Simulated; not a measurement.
# Te8Br8In8, LDA: a self-consistent calculation at fixed positions

Program: an electronic-structure code (development build), plane waves with its own PAW datasets. The cell is a crystal's, with a point defect. It was generated, and needn't be a real material.

## Input

Lengths are in Å, energies in eV and positions fractional. Keys for the starting density, mixing and convergence are left out.

```yaml
crystal:
  lattice:
    - [11.364601, -0.007288, -7.50146]
    - [0.005754, 7.669512, 0.0162]
    - [3.511284, 0.018451, 7.473971]
  atoms:
    - { symbol: Te, position: [0.386389, 0.12546, 0.838122] }
    - { symbol: Te, position: [0.884515, 0.158519, 0.321149] }
    - { symbol: Te, position: [0.354966, 0.621237, 0.408261] }
    - { symbol: Te, position: [0.86292, 0.627894, 0.906818] }
    - { symbol: Te, position: [0.133128, 0.883148, 0.670284] }
    - { symbol: Te, position: [0.611121, 0.864019, 0.181741] }
    - { symbol: Te, position: [0.133987, 0.364092, 0.070397] }
    - { symbol: Te, position: [0.642499, 0.367183, 0.592194] }
    - { symbol: Br, position: [0.432566, 0.311539, 0.535027] }
    - { symbol: In, position: [0.929706, 0.31368, 0.061673] }
    - { symbol: In, position: [0.326379, 0.806749, 0.710579] }
    - { symbol: In, position: [0.812962, 0.788482, 0.20011] }
    - { symbol: In, position: [0.074376, 0.689951, 0.960905] }
    - { symbol: In, position: [0.568039, 0.712663, 0.448309] }
    - { symbol: In, position: [0.192152, 0.194331, 0.789977] }
    - { symbol: In, position: [0.688951, 0.190514, 0.278055] }
    - { symbol: Br, position: [0.396362, 0.093436, 0.318482] }
    - { symbol: In, position: [0.882333, 0.09839, 0.786117] }
    - { symbol: Br, position: [0.372234, 0.610187, 0.939441] }
    - { symbol: Br, position: [0.862718, 0.600952, 0.44959] }
    - { symbol: Br, position: [0.116116, 0.894417, 0.18187] }
    - { symbol: Br, position: [0.616435, 0.885928, 0.69258] }
    - { symbol: Br, position: [0.138935, 0.397597, 0.552678] }
    - { symbol: Br, position: [0.641584, 0.397263, 0.057568] }
kpoints:
  mp_grid: { grid: [2, 3, 3], shift: [0.5, 0.5, 0.5] }
magnetization:
  spin_polarized: false
scf:
  occupations: { method: fermi_dirac }
  lower_state_search: "off"
hamiltonian:
  pseudopotentials: { kind: paw }
  xc: lda
basis:
  ecutwfc: 420
```

## Result

- Free energy: -119829.9095 eV per cell, -4992.9129 eV per atom (its zero depends on the PAW datasets)
- Energy extrapolated to zero smearing: -119829.7750 eV per cell
- Valence electrons: 288
- k-points at the start of the run: 9
- Spin: not polarised

Electrons near each atom are the smooth valence density's integral over a sphere (radii in Å: Te 1.40, Br 1.40, In 1.40). The spheres may overlap, only waves up to 11 Å⁻¹ are summed, and the values aren't ionic charges.

| Atom | Electrons |
|---|---|
| Te 1 | 14.12 |
| Te 2 | 14.17 |
| Te 3 | 13.97 |
| Te 4 | 14.07 |
| Te 5 | 14.17 |
| Te 6 | 14.16 |
| Te 7 | 14.12 |
| Te 8 | 13.97 |
| Br 9 | 6.04 |
| In 10 | 11.61 |
| In 11 | 11.58 |
| In 12 | 11.43 |
| In 13 | 11.51 |
| In 14 | 11.52 |
| In 15 | 11.58 |
| In 16 | 11.56 |
| Br 17 | 5.99 |
| In 18 | 11.28 |
| Br 19 | 6.09 |
| Br 20 | 6.04 |
| Br 21 | 6.08 |
| Br 22 | 6.09 |
| Br 23 | 6.05 |
| Br 24 | 6.09 |

Long-wave Fourier components of the smooth valence density, as the integral over the cell of the density times exp(-iG·r), in electrons:

| h k l | d, Å | Re | Im |
|---|---|---|---|
| 1 0 0 | 13.476 | 7.13 | 5.81 |
| 0 0 1 | 8.172 | 8.38 | 2.88 |
| 0 1 0 | 7.670 | 4.44 | 1.05 |
| 1 0 -1 | 7.480 | -1.99 | -5.67 |
| 2 0 0 | 6.738 | -11.0 | 2.65 |
| 1 -1 0 | 6.667 | -9.06 | 9.96 |
| 1 1 0 | 6.664 | 2.10 | -12.9 |
| 1 0 1 | 6.581 | 86.9 | 2.60 |
| 2 0 -1 | 5.609 | 9.46 | 9.03 |
| 0 1 1 | 5.604 | -0.97 | 2.03 |
| 0 1 -1 | 5.580 | -2.89 | -12.4 |
| 1 -1 -1 | 5.366 | -52.7 | -8.63 |
| 1 1 -1 | 5.344 | -55.0 | 0.87 |
| 2 -1 0 | 5.063 | -4.54 | -0.64 |

This state isn't known to be the ground state.
